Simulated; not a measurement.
# Ag2O4Cu2, PBE +U: a self-consistent calculation at fixed positions

Program: an electronic-structure code (development build), plane waves with its own PAW datasets. The cell matches entry 3000420 of the Crystallography Open Database, at 1.040 times its volume per atom.

## Input

Lengths are in Å, energies in eV and positions fractional. Keys for the starting density, mixing and convergence are left out.

```yaml
crystal:
  lattice:
    - [0.0, 1.77747112, 12.55474343]
    - [3.07867942, 0.0, 0.0]
    - [0.0, -1.77748125, 6.27737172]
  atoms:
    - { symbol: Ag, position: [0.0, 0.0, 0.0] }
    - { symbol: Ag, position: [0.5, 0.5, 0.0] }
    - { symbol: O, position: [0.1112, 0.0, 0.1112] }
    - { symbol: O, position: [0.6112, 0.5, 0.1112] }
    - { symbol: O, position: [0.3888, 0.5, 0.8888] }
    - { symbol: O, position: [0.8888, 0.0, 0.8888] }
    - { symbol: Cu, position: [0.0, 0.5, 0.5], spin: 1, spin_axis: [-0.307, -0.63281, -0.71084] }
    - { symbol: Cu, position: [0.5, 0.0, 0.5], spin: 1, spin_axis: [-0.41134, 0.38731, -0.8251] }
kpoints:
  mp_grid: { grid: [4, 6, 7], shift: [0.0, 0.0, 0.0] }
magnetization:
  noncollinear: true
  spin_orbit: false
scf:
  occupations: { method: methfessel_paxton, width: 0.0147 }
hamiltonian:
  pseudopotentials: { kind: paw }
  xc: pbe
  hubbard:
    projectors: all-electron-ortho-atomic
    sites: [{ species: Cu, l: d, u_eff: 3.19 }]
basis:
  ecutwfc: 420
```

## Result

- Free energy: -30692.0151 eV per cell, -3836.5019 eV per atom (its zero depends on the PAW datasets)
- Energy extrapolated to zero smearing: -30692.0151 eV per cell
- Valence electrons: 100
- k-points at the start of the run: 86
- Spin: spinor wavefunctions
- Total spin moment of the cell: about (-1.6, -0.5, -3.3) μB

Electrons near each atom are the smooth valence density's integral over a sphere (radii in Å: Ag 1.40, O 0.95, Cu 1.40). The spheres may overlap, only waves up to 11 Å⁻¹ are summed, and the values aren't ionic charges. The spin moments are the program's own, under a smooth weight round each atom that overlaps its neighbours', so an atom can show some of a neighbour's spin and they needn't add up to the total.

| Atom | Electrons | Spin moment (x, y, z), μB |
|---|---|---|
| Ag 1 | 18.09 | -0.04, -0.01, -0.08 |
| Ag 2 | 18.09 | -0.04, -0.01, -0.08 |
| O 3 | 5.57 | -0.21, -0.07, -0.45 |
| O 4 | 5.57 | -0.21, -0.07, -0.45 |
| O 5 | 5.57 | -0.21, -0.07, -0.45 |
| O 6 | 5.57 | -0.21, -0.07, -0.45 |
| Cu 7 | 18.86 | -0.36, -0.13, -0.76 |
| Cu 8 | 18.86 | -0.36, -0.12, -0.76 |

Eigenvalues of the Hubbard occupation matrices (spin and orbital together):

- Cu 7 3d: 0.63 0.63 0.99 0.99 0.99 0.99 0.99 1.00 1.00 1.00
- Cu 8 3d: 0.63 0.63 0.99 0.99 0.99 0.99 0.99 1.00 1.00 1.00

Long-wave Fourier components of the smooth valence density, as the integral over the cell of the density times exp(-iG·r), in electrons:

| h k l | d, Å | Re | Im |
|---|---|---|---|
| 2 0 1 | 6.277 | -12.4 | 0.00 |
| 4 0 2 | 3.139 | 46.3 | 0.00 |
| 0 0 1 | 2.640 | 7.89 | 0.00 |
| 1 1 0 | 2.640 | 7.89 | 0.00 |
| 1 -1 0 | 2.640 | 7.89 | 0.00 |
| 2 0 0 | 2.565 | 51.5 | 0.00 |
| 1 1 1 | 2.565 | 51.5 | 0.00 |
| 1 -1 1 | 2.565 | 51.5 | 0.00 |
| 2 0 2 | 2.320 | 31.9 | 0.00 |
| 3 1 1 | 2.320 | 31.9 | 0.00 |
| 3 -1 1 | 2.320 | 31.9 | 0.00 |
| 4 0 1 | 2.176 | -17.8 | 0.00 |
| 3 1 2 | 2.176 | -17.8 | 0.00 |
| 3 -1 2 | 2.176 | -17.8 | 0.00 |

This state isn't known to be the ground state.
